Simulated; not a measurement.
# K2IF9, PBE: a self-consistent calculation at fixed positions

Program: an electronic-structure code (development build), plane waves with its own PAW datasets. The cell is a crystal's, with a point defect. It was generated, and needn't be a real material.

## Input

Lengths are in Å, energies in eV and positions fractional. Keys for the starting density, mixing and convergence are left out.

```yaml
crystal:
  lattice:
    - [0.007147, 6.732818, -0.050791]
    - [6.701572, 0.007147, 0.066617]
    - [3.285819, 3.42224, -6.837823]
  atoms:
    - { symbol: K, position: [0.863838, 0.598213, 0.789222] }
    - { symbol: K, position: [0.097629, 0.383155, 0.264344] }
    - { symbol: I, position: [0.359336, 0.082621, 0.779168] }
    - { symbol: F, position: [0.605168, 0.859671, 0.237202] }
    - { symbol: F, position: [0.496475, 0.244866, 0.061322] }
    - { symbol: F, position: [0.760065, 0.444986, 0.534996] }
    - { symbol: F, position: [0.876377, 0.692408, 0.083013] }
    - { symbol: F, position: [0.230517, 0.02756, 0.533202] }
    - { symbol: F, position: [0.457631, 0.718566, 0.962691] }
    - { symbol: F, position: [0.268148, 0.586442, 0.457974] }
    - { symbol: F, position: [0.076002, 0.285568, 0.971873] }
    - { symbol: F, position: [0.791121, 0.95682, 0.451974] }
kpoints:
  mp_grid: { grid: [3, 3, 3], shift: [0.0, 0.5, 0.0] }
magnetization:
  spin_polarized: false
scf:
  occupations: { method: fermi_dirac }
  lower_state_search: "off"
hamiltonian:
  pseudopotentials: { kind: paw }
  xc: pbe
basis:
  ecutwfc: 420
```

## Result

- Free energy: -17847.1744 eV per cell, -1487.2645 eV per atom (its zero depends on the PAW datasets)
- Energy extrapolated to zero smearing: -17846.7982 eV per cell
- Valence electrons: 98
- k-points at the start of the run: 14
- Spin: not polarised

Electrons near each atom are the smooth valence density's integral over a sphere (radii in Å: K 1.40, I 1.40, F 0.96). The spheres may overlap, only waves up to 11 Å⁻¹ are summed, and the values aren't ionic charges.

| Atom | Electrons |
|---|---|
| K 1 | 7.79 |
| K 2 | 7.80 |
| I 3 | 14.37 |
| F 4 | 6.26 |
| F 5 | 6.42 |
| F 6 | 6.45 |
| F 7 | 6.41 |
| F 8 | 6.43 |
| F 9 | 6.46 |
| F 10 | 6.39 |
| F 11 | 6.46 |
| F 12 | 6.40 |

Long-wave Fourier components of the smooth valence density, as its integral over the cell times exp(-iG·r), in electrons:

| h k l | d, Å | Re | Im |
|---|---|---|---|
| 0 0 1 | 6.844 | 3.52 | 3.39 |
| 1 0 1 | 6.078 | 2.46 | -5.88 |
| 0 1 0 | 6.066 | 1.00 | -1.20 |
| 1 0 0 | 6.005 | -3.52 | -5.92 |
| 0 1 1 | 5.971 | 1.37 | 5.63 |
| 1 1 1 | 4.755 | 0.30 | -5.27 |
| 1 -1 0 | 4.744 | -0.92 | -6.95 |
| 1 -1 1 | 3.945 | 30.2 | -4.03 |
| 1 1 0 | 3.911 | -30.8 | -10.2 |
| 1 1 2 | 3.899 | 29.1 | 1.04 |
| 1 -1 -1 | 3.854 | -24.0 | 0.84 |
| 0 1 -1 | 3.807 | -8.41 | -7.67 |
| 1 0 2 | 3.804 | 9.75 | 2.53 |
| 1 0 -1 | 3.751 | -12.7 | 3.43 |

This state isn't known to be the ground state.
